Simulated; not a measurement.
# Co3B2Ce, r2SCAN: a self-consistent calculation at fixed positions

Program: an electronic-structure code (development build), plane waves with its own PAW datasets. The cell is strained, with displaced atoms. It was generated, and needn't be a real material.

## Input

Lengths are in Å, energies in eV and positions fractional. Keys for the starting density, mixing and convergence are left out.

```yaml
crystal:
  lattice:
    - [4.9902346, 0.00437506, 0.00103733]
    - [-2.49132839, 4.31448082, 0.00374876]
    - [0.00062268, 0.00295792, 2.99493942]
  atoms:
    - { symbol: Co, position: [0.50921108, 0.99741344, 0.49966483] }
    - { symbol: Co, position: [0.50302474, 0.49679827, 0.50098368] }
    - { symbol: Co, position: [0.00485432, 0.49707973, 0.50270961] }
    - { symbol: B, position: [0.33523788, 0.67024056, 0.01614495] }
    - { symbol: B, position: [0.66053674, 0.33617216, 0.001851] }
    - { symbol: Ce, position: [0.00108584, 0.01059693, 0.01520225] }
kpoints:
  mp_grid: { grid: [4, 4, 6], shift: [0.0, 0.5, 0.0] }
magnetization:
  spin_polarized: false
scf:
  occupations: { method: fermi_dirac }
  lower_state_search: "off"
hamiltonian:
  pseudopotentials: { kind: paw }
  xc: r2scan
basis:
  ecutwfc: 500
```

## Result

- Free energy: -22299.7387 eV per cell, -3716.6231 eV per atom (its zero depends on the PAW datasets)
- Energy extrapolated to zero smearing: -22299.6914 eV per cell
- Valence electrons: 69
- k-points at the start of the run: 48
- Spin: not polarised

Electrons near each atom are the smooth valence density's integral over a sphere (radii in Å: Co 1.39, B 1.15, Ce 1.40). The spheres may overlap, only waves up to 11 Å⁻¹ are summed, and the values aren't ionic charges.

| Atom | Electrons |
|---|---|
| Co 1 | 17.54 |
| Co 2 | 17.57 |
| Co 3 | 17.50 |
| B 4 | 3.11 |
| B 5 | 3.10 |
| Ce 6 | 9.53 |

Long-wave Fourier components of the smooth valence density, as its integral over the cell times exp(-iG·r), in electrons:

| h k l | d, Å | Re | Im |
|---|---|---|---|
| 1 0 0 | 4.324 | -9.39 | 0.60 |
| 1 -1 0 | 4.317 | -9.21 | 1.61 |
| 0 1 0 | 4.317 | -9.33 | -0.78 |
| 0 0 1 | 2.995 | -30.6 | -0.34 |
| 2 -1 0 | 2.495 | -6.52 | 0.35 |
| 1 1 0 | 2.495 | -6.46 | 0.39 |
| 1 -2 0 | 2.491 | -6.46 | 1.46 |
| 1 0 1 | 2.463 | 13.1 | -0.62 |
| 0 1 1 | 2.463 | 13.3 | -0.44 |
| 1 -1 -1 | 2.462 | 13.1 | -0.48 |
| 1 0 -1 | 2.460 | 13.2 | -0.48 |
| 1 -1 1 | 2.460 | 13.3 | -1.12 |
| 0 1 -1 | 2.458 | 13.1 | 0.58 |
| 2 0 0 | 2.162 | 31.8 | -2.24 |

This state isn't known to be the ground state.
